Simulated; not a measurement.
# ErB2Os2, a composed functional +U: a self-consistent calculation at fixed positions

Program: an electronic-structure code (development build), plane waves with its own PAW datasets. The cell is a known structure type with other elements put in, then strained and with its atoms displaced. It was generated, and needn't be a real material.

## Input

Lengths are in Å, energies in eV and positions fractional. Keys for the starting density, mixing and convergence are left out.

```yaml
crystal:
  lattice:
    - [-0.042453, 3.70203, -0.069177]
    - [3.675867, -0.042453, -0.099724]
    - [1.933033, 1.910482, -4.399472]
  atoms:
    - { symbol: Er, position: [0.026634, 0.976354, 0.966412] }
    - { symbol: B, position: [0.348921, 0.364257, 0.232265] }
    - { symbol: B, position: [0.623806, 0.539251, 0.783498] }
    - { symbol: Os, position: [0.750063, 0.229792, 0.530336] }
    - { symbol: Os, position: [0.276382, 0.716506, 0.477366] }
kpoints:
  mp_grid: { grid: [5, 5, 4], shift: [0.0, 0.5, 0.0] }
magnetization:
  spin_polarized: false
scf:
  occupations: { method: fermi_dirac }
hamiltonian:
  pseudopotentials: { kind: paw }
  xc: { exchange: b88, correlation: lda }
  hubbard:
    projectors: all-electron-ortho-atomic
    sites:
      - { species: Er, l: f, u_eff: 7.41 }
      - { species: Os, l: d, u_eff: 3.88 }
basis:
  ecutwfc: 420
```

## Result

- Free energy: -35529.2471 eV per cell, -7105.8494 eV per atom (its zero depends on the PAW datasets)
- Energy extrapolated to zero smearing: -35529.2045 eV per cell
- Valence electrons: 60
- k-points at the start of the run: 51
- Spin: not polarised

Electrons near each atom are the smooth valence density's integral over a sphere (radii in Å: Er 1.40, B 1.15, Os 1.40). The spheres may overlap, only waves up to 11 Å⁻¹ are summed, and the values aren't ionic charges.

| Atom | Electrons |
|---|---|
| Er 1 | 20.63 |
| B 2 | 3.29 |
| B 3 | 3.31 |
| Os 4 | 15.80 |
| Os 5 | 15.68 |

Eigenvalues of the Hubbard occupation matrices (for one spin):

- Er 1 4f: 0.00 0.96 0.98 0.98 0.99 0.99 0.99
- Os 4 5d: 0.64 0.67 0.70 0.72 0.81
- Os 5 5d: 0.64 0.67 0.69 0.74 0.80

Long-wave Fourier components of the smooth valence density, as its integral over the cell times exp(-iG·r), in electrons:

| h k l | d, Å | Re | Im |
|---|---|---|---|
| 0 0 1 | 4.308 | -5.89 | 4.27 |
| 1 0 1 | 3.447 | 11.2 | 0.79 |
| 0 1 1 | 3.446 | 17.1 | 5.70 |
| 1 0 0 | 3.353 | 11.7 | -2.67 |
| 0 1 0 | 3.312 | 11.9 | 1.32 |
| 1 -1 0 | 2.638 | -0.41 | -0.71 |
| 1 1 1 | 2.574 | -0.34 | 2.37 |
| 0 1 2 | 2.325 | 6.42 | 6.15 |
| 1 0 2 | 2.312 | 15.5 | 2.56 |
| 1 1 2 | 2.276 | 23.5 | 5.15 |
| 1 -1 -1 | 2.262 | 21.9 | -8.61 |
| 1 -1 1 | 2.238 | 24.4 | -4.85 |
| 1 0 -1 | 2.228 | 14.8 | -4.32 |
| 0 1 -1 | 2.204 | 10.5 | -0.78 |

This state isn't known to be the ground state.
